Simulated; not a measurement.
# S8Si4, a composed functional: a self-consistent calculation at fixed positions

Program: an electronic-structure code (development build), plane waves with its own PAW datasets. The cell is strained, with displaced atoms. It was generated, and needn't be a real material.

## Input

Lengths are in Å, energies in eV and positions fractional. Keys for the starting density, mixing and convergence are left out.

```yaml
crystal:
  lattice:
    - [-4.823701, 2.857638, 8.505171]
    - [0.012368, -5.632763, -0.020476]
    - [4.827117, 2.815989, 2.850928]
  atoms:
    - { symbol: S, position: [0.422389, 0.329375, 0.709013] }
    - { symbol: S, position: [0.939834, 0.846062, 0.177051] }
    - { symbol: S, position: [0.073066, 0.12914, 0.796067] }
    - { symbol: S, position: [0.584551, 0.640525, 0.312909] }
    - { symbol: S, position: [0.197444, 0.525767, 0.385706] }
    - { symbol: S, position: [0.70881, 0.01347, 0.902025] }
    - { symbol: S, position: [0.32174, 0.968897, 0.072405] }
    - { symbol: S, position: [0.807741, 0.473385, 0.590085] }
    - { symbol: Si, position: [0.136002, 0.079968, 0.087634] }
    - { symbol: Si, position: [0.64041, 0.658048, 0.624422] }
    - { symbol: Si, position: [0.380203, 0.413385, 0.383575] }
    - { symbol: Si, position: [0.861802, 0.873223, 0.891055] }
kpoints:
  mp_grid: { grid: [2, 4, 3], shift: [0.5, 0.0, 0.5] }
magnetization:
  spin_polarized: false
scf:
  occupations: { method: fermi_dirac }
  lower_state_search: "off"
hamiltonian:
  pseudopotentials: { kind: paw }
  xc: { exchange: r2scan, correlation: pbe }
basis:
  ecutwfc: 500
```

## Result

- Free energy: -9809.6784 eV per cell, -817.4732 eV per atom (its zero depends on the PAW datasets)
- Energy extrapolated to zero smearing: -9809.6784 eV per cell
- Valence electrons: 64
- k-points at the start of the run: 12
- Spin: not polarised

Electrons near each atom are the smooth valence density's integral over a sphere (radii in Å: S 1.32, Si 1.40). The spheres may overlap, only waves up to 11 Å⁻¹ are summed, and the values aren't ionic charges.

| Atom | Electrons |
|---|---|
| S 1 | 5.13 |
| S 2 | 5.46 |
| S 3 | 5.35 |
| S 4 | 5.51 |
| S 5 | 5.40 |
| S 6 | 5.82 |
| S 7 | 5.39 |
| S 8 | 5.48 |
| Si 9 | 3.73 |
| Si 10 | 4.04 |
| Si 11 | 3.50 |
| Si 12 | 4.18 |

Long-wave Fourier components of the smooth valence density, as its integral over the cell times exp(-iG·r), in electrons:

| h k l | d, Å | Re | Im |
|---|---|---|---|
| 1 0 0 | 9.764 | 0.19 | 0.32 |
| 0 0 1 | 5.606 | 1.37 | 1.09 |
| 1 0 1 | 4.894 | -1.04 | -0.68 |
| 1 -1 1 | 4.891 | 0.91 | 0.38 |
| 2 0 0 | 4.882 | -3.81 | 0.91 |
| 1 -1 0 | 4.875 | 16.0 | -1.12 |
| 0 1 0 | 4.874 | 0.96 | 1.64 |
| 0 1 -1 | 4.856 | 12.2 | -1.87 |
| 1 0 -1 | 4.829 | 11.2 | -1.06 |
| 2 -1 1 | 4.010 | 2.50 | -0.55 |
| 2 -1 0 | 3.983 | -0.34 | 0.60 |
| 1 1 0 | 3.981 | -0.32 | 0.28 |
| 1 1 -1 | 3.954 | -0.20 | 1.98 |
| 2 0 1 | 3.710 | -0.70 | 0.68 |

This state isn't known to be the ground state.
